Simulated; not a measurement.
# Ho2Se2O, a composed functional: a self-consistent calculation at fixed positions

Program: an electronic-structure code (development build), plane waves with its own PAW datasets. The cell is a crystal's, with a point defect. It was generated, and needn't be a real material.

## Input

Lengths are in Å, energies in eV and positions fractional. Keys for the starting density, mixing and convergence are left out.

```yaml
crystal:
  lattice:
    - [3.961869, 0.042548, -0.06868]
    - [0.042548, 3.819251, 0.062721]
    - [-0.122965, 0.112296, 7.038989]
  atoms:
    - { symbol: Ho, position: [0.263862, 0.260682, 0.191665] }
    - { symbol: Ho, position: [0.722987, 0.739146, 0.786377] }
    - { symbol: Se, position: [0.278806, 0.263323, 0.640116] }
    - { symbol: Se, position: [0.800525, 0.765973, 0.393107] }
    - { symbol: O, position: [0.772006, 0.268248, 0.020752] }
kpoints:
  mp_grid: { grid: [5, 5, 3], shift: [0.0, 0.0, 0.0] }
magnetization:
  spin_polarized: false
scf:
  occupations: { method: fermi_dirac }
  lower_state_search: "off"
hamiltonian:
  pseudopotentials: { kind: paw }
  xc: { exchange: { pbe: 0.63, rpw86: 0.37 }, correlation: pbesol }
basis:
  ecutwfc: 420
```

## Result

- Free energy: -34262.8069 eV per cell, -6852.5614 eV per atom (its zero depends on the PAW datasets)
- Energy extrapolated to zero smearing: -34262.1606 eV per cell
- Valence electrons: 80
- k-points at the start of the run: 38
- Spin: not polarised

Electrons near each atom are the smooth valence density's integral over a sphere (radii in Å: Ho 1.40, Se 1.40, O 0.95). The spheres may overlap, only waves up to 11 Å⁻¹ are summed, and the values aren't ionic charges.

| Atom | Electrons |
|---|---|
| Ho 1 | 18.92 |
| Ho 2 | 18.96 |
| Se 3 | 15.09 |
| Se 4 | 15.03 |
| O 5 | 5.61 |

Long-wave Fourier components of the smooth valence density, as its integral over the cell times exp(-iG·r), in electrons:

| h k l | d, Å | Re | Im |
|---|---|---|---|
| 0 0 1 | 7.033 | -4.30 | 2.23 |
| 1 0 0 | 3.959 | -1.68 | 4.69 |
| 0 1 0 | 3.817 | -2.49 | -5.22 |
| 0 0 2 | 3.517 | -19.5 | -4.78 |
| 1 0 -1 | 3.503 | 9.45 | 6.91 |
| 0 1 1 | 3.402 | -13.6 | -10.0 |
| 1 0 1 | 3.399 | -13.0 | -3.72 |
| 0 1 -1 | 3.309 | 10.5 | -6.98 |
| 1 1 0 | 2.780 | -40.5 | 4.79 |
| 1 -1 0 | 2.717 | 41.1 | -2.07 |
| 1 0 -2 | 2.677 | 36.0 | 1.83 |
| 0 1 2 | 2.630 | -32.7 | 0.30 |
| 1 1 -1 | 2.586 | 4.99 | -3.20 |
| 1 1 1 | 2.584 | 14.8 | -8.27 |

This state isn't known to be the ground state.
